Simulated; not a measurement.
# MnCo3F, r2SCANh: a self-consistent calculation at fixed positions

Program: an electronic-structure code (development build), plane waves with its own PAW datasets. The cell is a known structure type with other elements put in, at an estimated volume. It was generated, and needn't be a real material.

## Input

Lengths are in Å, energies in eV and positions fractional. Keys for the starting density, mixing and convergence are left out.

```yaml
crystal:
  lattice:
    - [3.67550806, 0.0, 0.0]
    - [0.0, 3.67550806, 0.0]
    - [0.0, 0.0, 3.67550806]
  atoms:
    - { symbol: Mn, position: [0.0, 0.0, 0.0], spin: 3.15 }
    - { symbol: Co, position: [0.0, 0.5, 0.5], spin: 2.1 }
    - { symbol: Co, position: [0.5, 0.0, 0.5], spin: 2.1 }
    - { symbol: Co, position: [0.5, 0.5, 0.0], spin: 2.1 }
    - { symbol: F, position: [0.5, 0.5, 0.5] }
  symmetry: { detect: false, time_reversal: true }
kpoints:
  mp_grid: { grid: [3, 3, 3], shift: [0, 0, 0] }
magnetization:
  spin_polarized: true
scf:
  occupations: { method: fermi_dirac }
hamiltonian:
  pseudopotentials: { kind: paw }
  xc: r2scanh
basis:
  ecutwfc: 500
```

## Result

The hybrid ran on the mesh above. Its free energy and density were then corrected to a 5×5×5 mesh, by adding the change that an r2SCAN run showed between the two meshes.

- Free energy: -20099.3542 eV per cell, -4019.8708 eV per atom (its zero depends on the PAW datasets)
- Valence electrons: 73
- k-points at the start of the run: 14
- Spin: collinear
- Total spin moment of the cell: about 8.8 μB

Electrons near each atom are the smooth valence density's integral over a sphere (radii in Å: Mn 1.40, Co 1.39, F 0.96). The spheres may overlap, only waves up to 11 Å⁻¹ are summed, and the values aren't ionic charges. The spin moments are the program's own, from other spheres that don't overlap.

| Atom | Electrons | Spin moment, μB |
|---|---|---|
| Mn 1 | 14.59 | 3.72 |
| Co 2 | 17.56 | 1.77 |
| Co 3 | 17.56 | 1.77 |
| Co 4 | 17.56 | 1.77 |
| F 5 | 7.14 | 0.11 |

Long-wave Fourier components of the smooth valence density, as its integral over the cell times exp(-iG·r), in electrons:

| h k l | d, Å | Re | Im |
|---|---|---|---|
| 0 0 1 | 3.675 | -7.83 | 0.00 |
| 0 1 0 | 3.675 | -7.83 | 0.00 |
| 1 0 0 | 3.675 | -7.84 | 0.00 |
| 0 1 1 | 2.599 | 2.55 | 0.00 |
| 0 1 -1 | 2.599 | 2.55 | 0.00 |
| 1 0 1 | 2.599 | 2.55 | 0.00 |
| 1 0 -1 | 2.599 | 2.55 | 0.00 |
| 1 1 0 | 2.599 | 2.55 | 0.00 |
| 1 -1 0 | 2.599 | 2.55 | 0.00 |
| 1 1 1 | 2.122 | 34.0 | 0.00 |
| 1 1 -1 | 2.122 | 34.0 | 0.00 |
| 1 -1 1 | 2.122 | 34.0 | 0.00 |
| 1 -1 -1 | 2.122 | 34.0 | 0.00 |
| 0 0 2 | 1.838 | 37.3 | 0.00 |

This state isn't known to be the ground state. A hybrid can settle in a wrong state on a partly filled d or f shell, so these values are doubtful.
